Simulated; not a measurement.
# V2Cl2O2H2, PBE with spin-orbit coupling: a self-consistent calculation at fixed positions

Program: an electronic-structure code (development build), plane waves with its own PAW datasets. The cell is a known structure type with other elements put in, at an estimated volume. It was generated, and needn't be a real material.

## Input

Lengths are in Å, energies in eV and positions fractional. Keys for the starting density, mixing and convergence are left out.

```yaml
crystal:
  lattice:
    - [1.725698, 2.988993, 0.0]
    - [-1.725698, 2.988993, 0.0]
    - [0.0, 0.0, 9.684652]
  atoms:
    - { symbol: V, position: [0.3333, 0.3334, 0.0], spin: 2, spin_axis: [0.0, 0.0, 1.0] }
    - { symbol: V, position: [0.6666, 0.6667, 0.5], spin: 2, spin_axis: [0.0, 0.0, 1.0] }
    - { symbol: Cl, position: [0.3333, 0.3334, 0.337] }
    - { symbol: Cl, position: [0.6666, 0.6667, 0.837] }
    - { symbol: O, position: [0.0, 0.0, 0.1] }
    - { symbol: O, position: [0.0, 0.0, 0.6] }
    - { symbol: H, position: [0.0, 0.0, 0.0] }
    - { symbol: H, position: [0.0, 0.0, 0.5] }
kpoints:
  mp_grid: { grid: [6, 6, 2], shift: [0.0, 0.0, 0.0] }
magnetization:
  noncollinear: true
  spin_orbit: true
scf:
  occupations: { method: cold, width: 0.2844 }
hamiltonian:
  pseudopotentials: { kind: paw_fr }
  xc: pbe
basis:
  ecutwfc: 420
```

## Result

- Free energy: -9151.9425 eV per cell, -1143.9928 eV per atom (its zero depends on the PAW datasets)
- Energy extrapolated to zero smearing: -9151.9425 eV per cell
- Valence electrons: 54
- k-points at the start of the run: 42
- Spin: spinor wavefunctions
- Total spin moment of the cell: about (0.0, 0.0, 6.0) μB

Electrons near each atom are the smooth valence density's integral over a sphere (radii in Å: V 1.40, Cl 1.28, O 0.95, H 0.66). The spheres may overlap, only waves up to 11 Å⁻¹ are summed, and the values aren't ionic charges. The spin moments are the program's own, under a smooth weight round each atom that overlaps its neighbours', so an atom can show some of a neighbour's spin and they needn't add up to the total.

| Atom | Electrons | Spin moment (x, y, z), μB |
|---|---|---|
| V 1 | 12.10 | 0.00, 0.00, 2.37 |
| V 2 | 12.10 | 0.00, 0.00, 2.37 |
| Cl 3 | 6.26 | 0.00, 0.00, 0.06 |
| Cl 4 | 6.26 | 0.00, 0.00, 0.06 |
| O 5 | 5.81 | 0.00, 0.00, 0.22 |
| O 6 | 5.81 | 0.00, 0.00, 0.22 |
| H 7 | 1.14 | 0.00, 0.00, 0.48 |
| H 8 | 1.14 | 0.00, 0.00, 0.48 |

Long-wave Fourier components of the smooth valence density, as its integral over the cell times exp(-iG·r), in electrons:

| h k l | d, Å | Re | Im |
|---|---|---|---|
| 0 0 2 | 4.842 | 21.1 | -0.75 |
| 0 1 0 | 2.989 | -1.83 | 0.00 |
| 1 0 0 | 2.989 | -1.83 | 0.00 |
| 1 1 0 | 2.989 | -1.82 | 0.00 |
| 0 1 1 | 2.856 | -4.76 | -11.1 |
| 0 1 -1 | 2.856 | 4.75 | -11.1 |
| 1 0 1 | 2.856 | -4.75 | -11.1 |
| 1 0 -1 | 2.856 | 4.76 | -11.1 |
| 1 1 1 | 2.856 | 4.75 | 11.1 |
| 1 1 -1 | 2.856 | -4.75 | 11.1 |
| 0 1 2 | 2.543 | -2.80 | -9.90 |
| 0 1 -2 | 2.543 | -2.80 | 9.91 |
| 1 0 2 | 2.543 | -2.80 | -9.91 |
| 1 0 -2 | 2.543 | -2.80 | 9.90 |

This state isn't known to be the ground state.
